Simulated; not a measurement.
# Ba2CuWO6, PBE: a self-consistent calculation at fixed positions

Program: an electronic-structure code (development build), plane waves with its own PAW datasets. The cell is strained, with displaced atoms. It was generated, and needn't be a real material.

## Input

Lengths are in Å, energies in eV and positions fractional. Keys for the starting density, mixing and convergence are left out.

```yaml
crystal:
  lattice:
    - [-0.054779, 5.49866, 0.056321]
    - [5.536033, -0.054779, 0.018146]
    - [2.726545, 2.678232, -4.529011]
  atoms:
    - { symbol: Ba, position: [0.747325, 0.245769, 0.500029] }
    - { symbol: Ba, position: [0.231187, 0.737481, 0.51671] }
    - { symbol: Cu, position: [0.986146, 0.983046, 0.023722] }
    - { symbol: W, position: [0.513988, 0.515843, 0.985436] }
    - { symbol: O, position: [0.238719, 0.268491, 0.991522] }
    - { symbol: O, position: [0.264439, 0.758497, 0.009983] }
    - { symbol: O, position: [0.761723, 0.732836, 0.991596] }
    - { symbol: O, position: [0.731453, 0.237427, 0.991717] }
    - { symbol: O, position: [0.271429, 0.276215, 0.452647] }
    - { symbol: O, position: [0.704633, 0.72323, 0.55858] }
kpoints:
  mp_grid: { grid: [4, 4, 4], shift: [0.0, 0.0, 0.5] }
magnetization:
  spin_polarized: true
  magnetic_field: -6.5
scf:
  occupations: { method: fermi_dirac, width: 0.0122 }
hamiltonian:
  pseudopotentials: { kind: paw }
  xc: pbe
basis:
  ecutwfc: 420
```

## Result

- Free energy: -32320.6940 eV per cell, -3232.0694 eV per atom (its zero depends on the PAW datasets)
- Energy extrapolated to zero smearing: -32320.6939 eV per cell
- Valence electrons: 89
- k-points at the start of the run: 32
- Spin: collinear
- Total spin moment of the cell: about -0.7 μB

Electrons near each atom are the smooth valence density's integral over a sphere (radii in Å: Ba 1.40, Cu 1.40, W 1.40, O 0.95). The spheres may overlap, only waves up to 11 Å⁻¹ are summed, and the values aren't ionic charges. The spin moments are the program's own, from other spheres that don't overlap.

| Atom | Electrons | Spin moment, μB |
|---|---|---|
| Ba 1 | 7.39 | 0.00 |
| Ba 2 | 7.40 | 0.00 |
| Cu 3 | 18.82 | -0.49 |
| W 4 | 13.25 | -0.01 |
| O 5 | 5.68 | -0.08 |
| O 6 | 5.70 | -0.06 |
| O 7 | 5.78 | -0.04 |
| O 8 | 5.68 | -0.06 |
| O 9 | 5.63 | 0.00 |
| O 10 | 5.70 | 0.00 |

Long-wave Fourier components of the smooth valence density, as its integral over the cell times exp(-iG·r), in electrons:

| h k l | d, Å | Re | Im |
|---|---|---|---|
| 1 0 0 | 4.752 | 4.47 | 2.07 |
| 0 1 0 | 4.747 | 3.81 | 2.65 |
| 0 1 1 | 4.719 | 4.48 | -0.62 |
| 1 0 1 | 4.669 | 4.22 | -1.08 |
| 0 0 1 | 4.566 | 25.6 | -0.04 |
| 1 -1 0 | 3.940 | 24.9 | 0.44 |
| 1 1 1 | 3.862 | 24.7 | -0.70 |
| 1 -1 -1 | 2.997 | 19.6 | 0.36 |
| 1 1 0 | 2.976 | 19.2 | 1.89 |
| 1 -1 1 | 2.969 | 19.1 | -1.73 |
| 1 1 2 | 2.922 | 18.7 | -2.25 |
| 0 2 1 | 2.768 | 18.1 | -0.33 |
| 2 0 1 | 2.748 | 17.9 | 0.65 |
| 1 0 -1 | 2.686 | 11.1 | 4.72 |

This state isn't known to be the ground state.
